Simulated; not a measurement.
# Pr4Cu4S8, r2SCAN: a self-consistent calculation at fixed positions

Program: an electronic-structure code (development build), plane waves with its own PAW datasets. The cell is strained, with displaced atoms. It was generated, and needn't be a real material.

## Input

Lengths are in Å, energies in eV and positions fractional. Keys for the starting density, mixing and convergence are left out.

```yaml
crystal:
  lattice:
    - [6.747733, 0.039986, -0.074427]
    - [0.044057, 7.425165, 0.027821]
    - [-1.14442, 0.019819, 7.107625]
  atoms:
    - { symbol: Pr, position: [0.818653, 0.050294, 0.216551] }
    - { symbol: Pr, position: [0.179525, 0.548947, 0.293932] }
    - { symbol: Pr, position: [0.178033, 0.937058, 0.802899] }
    - { symbol: Pr, position: [0.808867, 0.460836, 0.714545] }
    - { symbol: Cu, position: [0.398245, 0.159224, 0.438147] }
    - { symbol: Cu, position: [0.588632, 0.663149, 0.055347] }
    - { symbol: Cu, position: [0.587418, 0.851258, 0.570456] }
    - { symbol: Cu, position: [0.41092, 0.334115, 0.935896] }
    - { symbol: S, position: [0.426168, 0.613827, 0.730157] }
    - { symbol: S, position: [0.58336, 0.108268, 0.781404] }
    - { symbol: S, position: [0.580664, 0.385269, 0.290696] }
    - { symbol: S, position: [0.430223, 0.865981, 0.220856] }
    - { symbol: S, position: [0.082213, 0.243267, 0.494013] }
    - { symbol: S, position: [0.922466, 0.712812, 0.988142] }
    - { symbol: S, position: [0.90529, 0.775512, 0.505172] }
    - { symbol: S, position: [0.085791, 0.261091, 0.008855] }
kpoints:
  mp_grid: { grid: [3, 3, 3], shift: [0.0, 0.5, 0.0] }
magnetization:
  spin_polarized: false
scf:
  occupations: { method: fermi_dirac }
  lower_state_search: standard
hamiltonian:
  pseudopotentials: { kind: paw }
  xc: r2scan
basis:
  ecutwfc: 500
```

## Result

- Free energy: -61584.9417 eV per cell, -3849.0589 eV per atom (its zero depends on the PAW datasets)
- Energy extrapolated to zero smearing: -61584.2271 eV per cell
- Valence electrons: 176
- k-points at the start of the run: 14
- Spin: not polarised

Electrons near each atom are the smooth valence density's integral over a sphere (radii in Å: Pr 1.40, Cu 1.40, S 1.32). The spheres may overlap, only waves up to 11 Å⁻¹ are summed, and the values aren't ionic charges.

| Atom | Electrons |
|---|---|
| Pr 1 | 10.27 |
| Pr 2 | 10.29 |
| Pr 3 | 10.27 |
| Pr 4 | 10.30 |
| Cu 5 | 18.41 |
| Cu 6 | 18.49 |
| Cu 7 | 18.48 |
| Cu 8 | 18.36 |
| S 9 | 5.38 |
| S 10 | 5.33 |
| S 11 | 5.31 |
| S 12 | 5.35 |
| S 13 | 5.41 |
| S 14 | 5.44 |
| S 15 | 5.43 |
| S 16 | 5.38 |

Long-wave Fourier components of the smooth valence density, as its integral over the cell times exp(-iG·r), in electrons:

| h k l | d, Å | Re | Im |
|---|---|---|---|
| 0 1 0 | 7.425 | 0.58 | 0.98 |
| 0 0 1 | 7.094 | 0.99 | 1.78 |
| 1 0 0 | 6.650 | -43.0 | -0.28 |
| 1 0 -1 | 5.324 | 1.30 | 2.41 |
| 0 1 1 | 5.149 | -27.3 | 1.81 |
| 0 1 -1 | 5.110 | -22.3 | 1.68 |
| 1 1 0 | 4.986 | -25.6 | -0.29 |
| 1 -1 0 | 4.922 | 23.5 | 0.14 |
| 1 0 1 | 4.486 | -2.41 | -1.90 |
| 1 1 -1 | 4.336 | 14.6 | -0.82 |
| 1 -1 -1 | 4.317 | 10.5 | -0.79 |
| 1 1 1 | 3.863 | 38.2 | -2.06 |
| 1 -1 1 | 3.817 | 39.0 | -0.93 |
| 0 2 0 | 3.712 | -15.9 | 0.37 |

This state isn't known to be the ground state.
